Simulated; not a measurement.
# Ba3In2O6, a composed functional: a self-consistent calculation at fixed positions

Program: an electronic-structure code (development build), plane waves with its own PAW datasets. The cell is a known structure type with other elements put in, at an estimated volume, with no exact symmetry. It was generated, and needn't be a real material.

## Input

Lengths are in Å, energies in eV and positions fractional. Keys for the starting density, mixing and convergence are left out.

```yaml
crystal:
  lattice:
    - [0.00138205, 4.1896464, -0.01369302]
    - [4.1785492, 0.00138205, -0.0068953]
    - [2.10783813, 2.13100733, -10.84946412]
  atoms:
    - { symbol: Ba, position: [0.488522, 0.494541, 0.004751] }
    - { symbol: Ba, position: [0.262032, 0.28534, 0.356409] }
    - { symbol: Ba, position: [0.636905, 0.690244, 0.636642] }
    - { symbol: In, position: [0.08056, 0.121049, 0.80854] }
    - { symbol: In, position: [0.922645, 0.893274, 0.197361] }
    - { symbol: O, position: [0.624758, 0.027353, 0.810571] }
    - { symbol: O, position: [0.039101, 0.543047, 0.836269] }
    - { symbol: O, position: [0.488425, 0.855839, 0.173364] }
    - { symbol: O, position: [0.929934, 0.389275, 0.17061] }
    - { symbol: O, position: [0.226857, 0.21204, 0.599788] }
    - { symbol: O, position: [0.857774, 0.822159, 0.4033] }
kpoints:
  mp_grid: { grid: [5, 5, 2], shift: [0.0, 0.5, 0.0] }
magnetization:
  spin_polarized: false
scf:
  occupations: { method: fermi_dirac }
  lower_state_search: "off"
hamiltonian:
  pseudopotentials: { kind: paw }
  xc: { exchange: { slater: 0.36, pbe: 0.64 }, correlation: lda }
basis:
  ecutwfc: 420
```

## Result

- Free energy: -32368.8627 eV per cell, -2942.6239 eV per atom (its zero depends on the PAW datasets)
- Energy extrapolated to zero smearing: -32368.8547 eV per cell
- Valence electrons: 92
- k-points at the start of the run: 26
- Spin: not polarised

Electrons near each atom are the smooth valence density's integral over a sphere (radii in Å: Ba 1.40, In 1.40, O 0.95). The spheres may overlap, only waves up to 11 Å⁻¹ are summed, and the values aren't ionic charges.

| Atom | Electrons |
|---|---|
| Ba 1 | 7.44 |
| Ba 2 | 7.44 |
| Ba 3 | 7.41 |
| In 4 | 12.05 |
| In 5 | 11.92 |
| O 6 | 5.70 |
| O 7 | 5.74 |
| O 8 | 5.73 |
| O 9 | 5.71 |
| O 10 | 5.57 |
| O 11 | 5.61 |

Long-wave Fourier components of the smooth valence density, as its integral over the cell times exp(-iG·r), in electrons:

| h k l | d, Å | Re | Im |
|---|---|---|---|
| 0 0 1 | 10.839 | 6.97 | -0.42 |
| 0 0 2 | 5.420 | -21.2 | -0.50 |
| 1 0 1 | 4.119 | 6.08 | 0.12 |
| 1 0 0 | 4.109 | 11.9 | 1.33 |
| 0 1 1 | 4.106 | 6.85 | -0.12 |
| 0 1 0 | 4.101 | 8.23 | -0.21 |
| 1 0 2 | 3.635 | -8.83 | 4.83 |
| 0 1 2 | 3.623 | -7.19 | 1.76 |
| 1 0 -1 | 3.614 | -5.37 | 4.57 |
| 0 0 3 | 3.613 | -19.1 | 0.12 |
| 0 1 -1 | 3.612 | -12.0 | 0.71 |
| 1 0 3 | 3.023 | -14.7 | -5.69 |
| 0 1 3 | 3.014 | -13.7 | -3.47 |
| 0 1 -2 | 3.004 | -16.4 | -1.56 |

This state isn't known to be the ground state.
